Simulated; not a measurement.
# K2Li2S2O8, PBE: a self-consistent calculation at fixed positions

Program: an electronic-structure code (development build), plane waves with its own PAW datasets. The cell is a slab in vacuum. It was generated, and needn't be a real material.

## Input

Lengths are in Å, energies in eV and positions fractional. Keys for the starting density, mixing and convergence are left out.

```yaml
crystal:
  lattice:
    - [5.288904, 0.0, 0.0]
    - [-2.598089, -9.721065, 0.0]
    - [0.0, 0.0, 20.6289574]
  atoms:
    - { symbol: K, position: [0.094849, 0.947633, 0.44801167] }
    - { symbol: K, position: [0.289599, 0.346957, 0.546291] }
    - { symbol: Li, position: [0.685174, 0.131406, 0.57313195] }
    - { symbol: Li, position: [0.935657, 0.658508, 0.54295282] }
    - { symbol: S, position: [0.447672, 0.648465, 0.45455743] }
    - { symbol: S, position: [0.703221, 0.18534, 0.42377803] }
    - { symbol: O, position: [0.371993, 0.516481, 0.42420197] }
    - { symbol: O, position: [0.031893, 0.844523, 0.58795785] }
    - { symbol: O, position: [0.387398, 0.752477, 0.41204215] }
    - { symbol: O, position: [0.30177, 0.073511, 0.5805147] }
    - { symbol: O, position: [0.715317, 0.684203, 0.46839177] }
    - { symbol: O, position: [0.820824, 0.172706, 0.48836045] }
    - { symbol: O, position: [0.281835, 0.638895, 0.51438346] }
    - { symbol: O, position: [0.477234, 0.234131, 0.42971046] }
kpoints:
  mp_grid: { grid: [4, 2, 1], shift: [0.0, 0.5, 0.0] }
magnetization:
  spin_polarized: false
scf:
  occupations: { method: fermi_dirac }
  lower_state_search: "off"
hamiltonian:
  pseudopotentials: { kind: paw }
  xc: pbe
efield:
  axis: 3
  dipole_correction: true
  amplitude: -0.016
basis:
  ecutwfc: 420
```

## Result

- Free energy: -9822.2376 eV per cell, -701.5884 eV per atom (its zero depends on the PAW datasets)
- Energy extrapolated to zero smearing: -9822.0107 eV per cell
- Valence electrons: 84
- k-points at the start of the run: 4
- Spin: not polarised

Electrons near each atom are the smooth valence density's integral over a sphere (radii in Å: K 1.40, Li 1.40, S 1.32, O 0.95). The spheres may overlap, only waves up to 11 Å⁻¹ are summed, and the values aren't ionic charges.

| Atom | Electrons |
|---|---|
| K 1 | 7.79 |
| K 2 | 7.80 |
| Li 3 | 2.96 |
| Li 4 | 3.01 |
| S 5 | 10.87 |
| S 6 | 7.76 |
| O 7 | 5.97 |
| O 8 | 5.23 |
| O 9 | 5.93 |
| O 10 | 5.32 |
| O 11 | 6.07 |
| O 12 | 5.89 |
| O 13 | 5.91 |
| O 14 | 5.93 |

Long-wave Fourier components of the smooth valence density, as its integral over the cell times exp(-iG·r), in electrons:

| h k l | d, Å | Re | Im |
|---|---|---|---|
| 0 0 1 | 20.629 | -77.0 | -6.10 |
| 0 0 2 | 10.315 | 58.0 | 10.8 |
| 0 1 0 | 9.721 | 2.52 | 3.69 |
| 0 1 1 | 8.794 | 0.27 | 0.23 |
| 0 1 -1 | 8.794 | -3.25 | -6.91 |
| 0 1 2 | 7.074 | -4.53 | -3.15 |
| 0 1 -2 | 7.074 | 2.19 | 8.06 |
| 0 0 3 | 6.876 | -32.7 | -13.2 |
| 0 1 3 | 5.614 | 9.03 | 3.70 |
| 0 1 -3 | 5.614 | -0.21 | -6.65 |
| 0 0 4 | 5.157 | 7.87 | 13.1 |
| 1 0 0 | 5.110 | -9.73 | -15.3 |
| 1 -1 0 | 5.097 | 6.92 | -0.09 |
| 1 0 1 | 4.960 | 10.6 | 21.1 |

This state isn't known to be the ground state.
